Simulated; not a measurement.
# B2GdCo2, PBE +U: a self-consistent calculation at fixed positions

Program: an electronic-structure code (development build), plane waves with its own PAW datasets. The cell is strained, with displaced atoms. It was generated, and needn't be a real material.

## Input

Lengths are in Å, energies in eV and positions fractional. Keys for the starting density, mixing and convergence are left out.

```yaml
crystal:
  lattice:
    - [0.04802, 3.705116, -0.031299]
    - [3.776698, 0.04802, -0.01001]
    - [1.926024, 1.919298, -4.962623]
  atoms:
    - { symbol: B, position: [0.372552, 0.386647, 0.251915] }
    - { symbol: B, position: [0.620028, 0.622106, 0.758418] }
    - { symbol: Gd, position: [0.009326, 0.972095, 0.021156], spin: 7.0 }
    - { symbol: Co, position: [0.774737, 0.264951, 0.500147], spin: 3.0 }
    - { symbol: Co, position: [0.258764, 0.741505, 0.485423], spin: 3.0 }
kpoints:
  mp_grid: { grid: [5, 5, 4], shift: [0.0, 0.0, 0.0] }
magnetization:
  spin_polarized: true
scf:
  occupations: { method: fermi_dirac, width: 0.1329 }
hamiltonian:
  pseudopotentials: { kind: paw }
  xc: pbe
  hubbard:
    projectors: all-electron-ortho-atomic
    sites:
      - { species: Co, l: d, u_eff: 2.1 }
      - { species: Gd, l: f, u_eff: 2.87 }
basis:
  ecutwfc: 420
```

## Result

- Free energy: -19893.8564 eV per cell, -3978.7713 eV per atom (its zero depends on the PAW datasets)
- Energy extrapolated to zero smearing: -19893.7675 eV per cell
- Valence electrons: 58
- k-points at the start of the run: 51
- Spin: collinear
- Total spin moment of the cell: about 6.5 μB

Electrons near each atom are the smooth valence density's integral over a sphere (radii in Å: B 1.15, Gd 1.40, Co 1.39). The spheres may overlap, only waves up to 11 Å⁻¹ are summed, and the values aren't ionic charges. The spin moments are the program's own, from other spheres that don't overlap.

| Atom | Electrons | Spin moment, μB |
|---|---|---|
| B 1 | 2.65 | 0.00 |
| B 2 | 2.54 | -0.01 |
| Gd 3 | 15.72 | 7.00 |
| Co 4 | 16.86 | 0.72 |
| Co 5 | 16.81 | -1.31 |

Long-wave Fourier components of the smooth valence density, as its integral over the cell times exp(-iG·r), in electrons:

| h k l | d, Å | Re | Im |
|---|---|---|---|
| 0 0 1 | 4.941 | -15.9 | -3.28 |
| 0 1 1 | 3.533 | 12.7 | 0.80 |
| 0 1 0 | 3.521 | 7.09 | 2.14 |
| 1 0 1 | 3.488 | 6.45 | -2.09 |
| 1 0 0 | 3.449 | 10.6 | -0.86 |
| 1 1 1 | 2.679 | -11.7 | 1.66 |
| 1 -1 0 | 2.611 | -12.3 | -0.02 |
| 0 1 2 | 2.489 | 6.17 | -1.21 |
| 1 0 2 | 2.482 | 12.6 | -2.82 |
| 0 1 -1 | 2.476 | 9.99 | 2.55 |
| 0 0 2 | 2.471 | 28.6 | -0.07 |
| 1 0 -1 | 2.441 | 9.53 | 0.70 |
| 1 1 2 | 2.371 | 29.3 | -1.96 |
| 1 1 0 | 2.339 | 29.3 | -1.77 |

This state isn't known to be the ground state.
